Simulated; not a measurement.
# SmTe, HSE06: a self-consistent calculation at fixed positions

Program: an electronic-structure code (development build), plane waves with its own PAW datasets. The cell is a known structure type with other elements put in, at an estimated volume. It was generated, and needn't be a real material.

## Input

Lengths are in Å, energies in eV and positions fractional. Keys for the starting density, mixing and convergence are left out.

```yaml
crystal:
  lattice:
    - [0.0, 3.267218, 3.267218]
    - [3.267218, 0.0, 3.267218]
    - [3.267218, 3.267218, 0.0]
  atoms:
    - { symbol: Sm, position: [0.0, 0.0, 0.0], spin: 5.0 }
    - { symbol: Te, position: [0.5, 0.5, 0.5] }
kpoints:
  mp_grid: { grid: [5, 5, 5], shift: [0, 0, 0] }
magnetization:
  spin_polarized: true
scf:
  occupations: { method: fermi_dirac, width: 0.0456 }
hamiltonian:
  pseudopotentials: { kind: paw }
  xc: hse06
basis:
  ecutwfc: 420
```

## Result

- Free energy: -15234.8495 eV per cell, -7617.4248 eV per atom (its zero depends on the PAW datasets)
- Energy extrapolated to zero smearing: -15234.8490 eV per cell
- Valence electrons: 32
- k-points at the start of the run: 10
- Spin: collinear
- Total spin moment of the cell: about 6.0 μB

Electrons near each atom are the smooth valence density's integral over a sphere (radii in Å: Sm 1.40, Te 1.40). The spheres may overlap, only waves up to 11 Å⁻¹ are summed, and the values aren't ionic charges. The spin moments are the program's own, from other spheres that don't overlap.

| Atom | Electrons | Spin moment, μB |
|---|---|---|
| Sm 1 | 13.77 | 5.92 |
| Te 2 | 14.27 | -0.05 |

Long-wave Fourier components of the smooth valence density, as its integral over the cell times exp(-iG·r), in electrons:

| h k l | d, Å | Re | Im |
|---|---|---|---|
| 0 0 1 | 3.773 | -0.68 | 0.00 |
| 0 1 0 | 3.773 | -0.68 | 0.00 |
| 1 0 0 | 3.773 | -0.68 | 0.00 |
| 1 1 1 | 3.773 | -0.68 | 0.00 |
| 0 1 1 | 3.267 | 19.7 | 0.00 |
| 1 0 1 | 3.267 | 19.7 | 0.00 |
| 1 1 0 | 3.267 | 19.7 | 0.00 |
| 0 1 -1 | 2.310 | 13.8 | 0.00 |
| 1 0 -1 | 2.310 | 13.8 | 0.00 |
| 1 1 2 | 2.310 | 13.8 | 0.00 |
| 1 2 1 | 2.310 | 13.8 | 0.00 |
| 1 -1 0 | 2.310 | 13.8 | 0.00 |
| 2 1 1 | 2.310 | 13.8 | 0.00 |
| 0 1 2 | 1.970 | -0.58 | 0.00 |

This state isn't known to be the ground state. A hybrid can settle in a wrong state on a partly filled d or f shell, so these values are doubtful.
